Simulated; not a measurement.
# Br6TeCs2, r2SCAN: a self-consistent calculation at fixed positions

Program: an electronic-structure code (development build), plane waves with its own PAW datasets. The cell is strained, with displaced atoms. It was generated, and needn't be a real material.

## Input

Lengths are in Å, energies in eV and positions fractional. Keys for the starting density, mixing and convergence are left out.

```yaml
crystal:
  lattice:
    - [0.11626, 5.344494, 5.411809]
    - [5.717677, -0.136243, 5.664312]
    - [5.716406, 5.595726, -0.134972]
  atoms:
    - { symbol: Br, position: [0.726333, 0.269133, 0.261784] }
    - { symbol: Br, position: [0.242457, 0.765071, 0.244269] }
    - { symbol: Br, position: [0.259792, 0.7767, 0.724636] }
    - { symbol: Br, position: [0.734531, 0.241945, 0.75646] }
    - { symbol: Br, position: [0.256597, 0.251916, 0.747898] }
    - { symbol: Br, position: [0.723535, 0.776904, 0.239595] }
    - { symbol: Te, position: [0.023264, 0.990581, 0.009768] }
    - { symbol: Cs, position: [0.236584, 0.272829, 0.252942] }
    - { symbol: Cs, position: [0.766794, 0.73141, 0.761907] }
kpoints:
  mp_grid: { grid: [3, 3, 3], shift: [0.0, 0.0, 0.5] }
magnetization:
  spin_polarized: false
scf:
  occupations: { method: fermi_dirac }
  lower_state_search: "off"
hamiltonian:
  pseudopotentials: { kind: paw }
  xc: r2scan
basis:
  ecutwfc: 500
```

## Result

- Free energy: -35134.3169 eV per cell, -3903.8130 eV per atom (its zero depends on the PAW datasets)
- Energy extrapolated to zero smearing: -35134.3168 eV per cell
- Valence electrons: 76
- k-points at the start of the run: 14
- Spin: not polarised

Electrons near each atom are the smooth valence density's integral over a sphere (radii in Å: Br 1.40, Te 1.40, Cs 1.40). The spheres may overlap, only waves up to 11 Å⁻¹ are summed, and the values aren't ionic charges.

| Atom | Electrons |
|---|---|
| Br 1 | 6.00 |
| Br 2 | 6.09 |
| Br 3 | 6.00 |
| Br 4 | 6.02 |
| Br 5 | 6.02 |
| Br 6 | 6.02 |
| Te 7 | 13.70 |
| Cs 8 | 6.67 |
| Cs 9 | 6.67 |

Long-wave Fourier components of the smooth valence density, as the integral over the cell of the density times exp(-iG·r), in electrons:

| h k l | d, Å | Re | Im |
|---|---|---|---|
| 0 1 0 | 6.615 | 14.0 | 0.48 |
| 0 0 1 | 6.615 | 13.5 | -0.80 |
| 1 1 1 | 6.399 | 12.5 | -1.88 |
| 1 0 0 | 6.225 | 12.0 | -1.85 |
| 0 1 1 | 5.657 | 11.7 | 1.02 |
| 1 1 0 | 5.594 | 11.3 | -1.06 |
| 1 0 1 | 5.527 | 11.2 | -0.71 |
| 0 1 -1 | 4.077 | 11.7 | 1.38 |
| 1 2 1 | 4.022 | 11.8 | 0.86 |
| 1 1 2 | 3.997 | 11.5 | -3.28 |
| 1 0 -1 | 3.935 | 11.7 | -0.20 |
| 1 -1 0 | 3.911 | 11.2 | -3.36 |
| 2 1 1 | 3.801 | 11.0 | -5.59 |
| 1 2 0 | 3.454 | 13.3 | -0.54 |

This state isn't known to be the ground state.
